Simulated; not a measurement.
# Pt6Zn2, r2SCAN: a self-consistent calculation at fixed positions

Program: an electronic-structure code (development build), plane waves with its own PAW datasets. The cell is a known structure type with other elements put in, at an estimated volume. It was generated, and needn't be a real material.

## Input

Lengths are in Å, energies in eV and positions fractional. Keys for the starting density, mixing and convergence are left out.

```yaml
crystal:
  lattice:
    - [0.0, 0.0, 5.858594]
    - [4.815679, -3.385048, 2.929297]
    - [4.815679, 3.385048, -2.929297]
  atoms:
    - { symbol: Pt, position: [0.0, 0.5, 0.5] }
    - { symbol: Pt, position: [0.5, 0.0, 0.5] }
    - { symbol: Pt, position: [0.0, 0.0, 0.5] }
    - { symbol: Pt, position: [0.5, 0.5, 0.0] }
    - { symbol: Pt, position: [0.0, 0.5, 0.0] }
    - { symbol: Zn, position: [0.5, 0.0, 0.0] }
    - { symbol: Zn, position: [0.0, 0.0, 0.0] }
    - { symbol: Pt, position: [0.5, 0.5, 0.5] }
kpoints:
  mp_grid: { grid: [4, 3, 3], shift: [0.0, 0.5, 0.5] }
magnetization:
  spin_polarized: false
scf:
  occupations: { method: fermi_dirac }
  lower_state_search: "off"
hamiltonian:
  pseudopotentials: { kind: paw }
  xc: r2scan
basis:
  ecutwfc: 500
```

## Result

- Free energy: -81863.1540 eV per cell, -10232.8943 eV per atom (its zero depends on the PAW datasets)
- Energy extrapolated to zero smearing: -81862.9590 eV per cell
- Valence electrons: 132
- k-points at the start of the run: 14
- Spin: not polarised

Electrons near each atom are the smooth valence density's integral over a sphere (radii in Å: Pt 1.40, Zn 1.40). The spheres may overlap, only waves up to 11 Å⁻¹ are summed, and the values aren't ionic charges.

| Atom | Electrons |
|---|---|
| Pt 1 | 16.52 |
| Pt 2 | 16.54 |
| Pt 3 | 16.54 |
| Pt 4 | 16.54 |
| Pt 5 | 16.54 |
| Zn 6 | 10.70 |
| Zn 7 | 10.70 |
| Pt 8 | 16.52 |

Long-wave Fourier components of the smooth valence density, as its integral over the cell times exp(-iG·r), in electrons:

| h k l | d, Å | Re | Im |
|---|---|---|---|
| 0 0 1 | 5.539 | -9.71 | 0.00 |
| 0 1 0 | 5.539 | -9.71 | 0.00 |
| 0 1 1 | 4.816 | -9.04 | 0.00 |
| 0 1 -1 | 3.385 | -6.28 | 0.00 |
| 2 1 -1 | 2.929 | -4.67 | 0.00 |
| 0 1 2 | 2.901 | -4.66 | 0.00 |
| 0 2 1 | 2.901 | -4.66 | 0.00 |
| 0 0 2 | 2.769 | 75.9 | 0.00 |
| 0 2 0 | 2.769 | 75.9 | 0.00 |
| 2 0 -1 | 2.589 | -3.25 | 0.00 |
| 2 1 0 | 2.589 | -3.25 | 0.00 |
| 2 1 -2 | 2.589 | -3.26 | 0.00 |
| 2 2 -1 | 2.589 | -3.26 | 0.00 |
| 2 0 -2 | 2.503 | 68.5 | 0.00 |

This state isn't known to be the ground state.
